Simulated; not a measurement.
# Se4Ce2Rb2IrLiIn2, r2SCAN: a self-consistent calculation at fixed positions

Program: an electronic-structure code (development build), plane waves with its own PAW datasets. The cell is a stack of two films. It was generated, and needn't be a real material.

## Input

Lengths are in Å, energies in eV and positions fractional. Keys for the starting density, mixing and convergence are left out.

```yaml
crystal:
  lattice:
    - [4.53879, 0.000942, -0.001907]
    - [2.270209, 3.928608, 0.000841]
    - [-0.008478, 0.009212, 20.168645]
  atoms:
    - { symbol: Se, position: [0.274431, 0.673979, 0.32141] }
    - { symbol: Se, position: [0.965855, 0.32936, 0.704945] }
    - { symbol: Se, position: [0.955575, 0.327237, 0.16764] }
    - { symbol: Se, position: [0.633198, 0.990534, 0.551514] }
    - { symbol: Ce, position: [0.612053, 0.005243, 0.247555] }
    - { symbol: Ce, position: [0.281926, 0.678758, 0.630421] }
    - { symbol: Rb, position: [0.300421, 0.661807, 0.059628] }
    - { symbol: Rb, position: [0.937968, 0.335788, 0.432819] }
    - { symbol: Ir, position: [0.454234, 0.129449, 0.904962] }
    - { symbol: Li, position: [0.79678, 0.455244, 0.807677] }
    - { symbol: In, position: [0.798896, 0.461823, 0.954061] }
    - { symbol: In, position: [0.117601, 0.78522, 0.856555] }
kpoints:
  mp_grid: { grid: [5, 5, 1], shift: [0.0, 0.0, 0.0] }
magnetization:
  spin_polarized: false
scf:
  occupations: { method: fermi_dirac }
  lower_state_search: standard
hamiltonian:
  pseudopotentials: { kind: paw }
  xc: r2scan
basis:
  ecutwfc: 500
```

## Result

- Free energy: -65039.5999 eV per cell, -5419.9667 eV per atom (its zero depends on the PAW datasets)
- Energy extrapolated to zero smearing: -65039.2863 eV per cell
- Valence electrons: 152
- k-points at the start of the run: 13
- Spin: not polarised

Electrons near each atom are the smooth valence density's integral over a sphere (radii in Å: Se 1.40, Ce 1.40, Rb 1.40, Ir 1.40, Li 1.40, In 1.40). The spheres may overlap, only waves up to 11 Å⁻¹ are summed, and the values aren't ionic charges.

| Atom | Electrons |
|---|---|
| Se 1 | 15.12 |
| Se 2 | 15.14 |
| Se 3 | 15.08 |
| Se 4 | 15.07 |
| Ce 5 | 9.22 |
| Ce 6 | 9.20 |
| Rb 7 | 7.51 |
| Rb 8 | 7.46 |
| Ir 9 | 15.87 |
| Li 10 | 2.95 |
| In 11 | 11.53 |
| In 12 | 11.49 |

Long-wave Fourier components of the smooth valence density, as its integral over the cell times exp(-iG·r), in electrons:

| h k l | d, Å | Re | Im |
|---|---|---|---|
| 0 0 1 | 20.169 | 9.05 | 8.15 |
| 0 0 2 | 10.084 | -6.95 | 6.21 |
| 0 0 3 | 6.723 | 1.72 | 35.1 |
| 0 0 4 | 5.042 | -15.3 | 11.5 |
| 0 0 5 | 4.034 | -20.7 | 13.1 |
| 1 1 0 | 3.931 | -1.11 | -9.68 |
| 1 0 0 | 3.929 | 9.61 | -1.13 |
| 0 1 0 | 3.928 | -7.59 | -7.72 |
| 1 1 -1 | 3.858 | -0.41 | -1.26 |
| 1 1 1 | 3.858 | -0.31 | -16.5 |
| 1 0 -1 | 3.858 | 7.08 | -5.34 |
| 0 1 1 | 3.856 | -4.28 | -3.19 |
| 1 0 1 | 3.856 | -0.51 | 0.18 |
| 0 1 -1 | 3.855 | -15.2 | -11.9 |

This state isn't known to be the ground state.
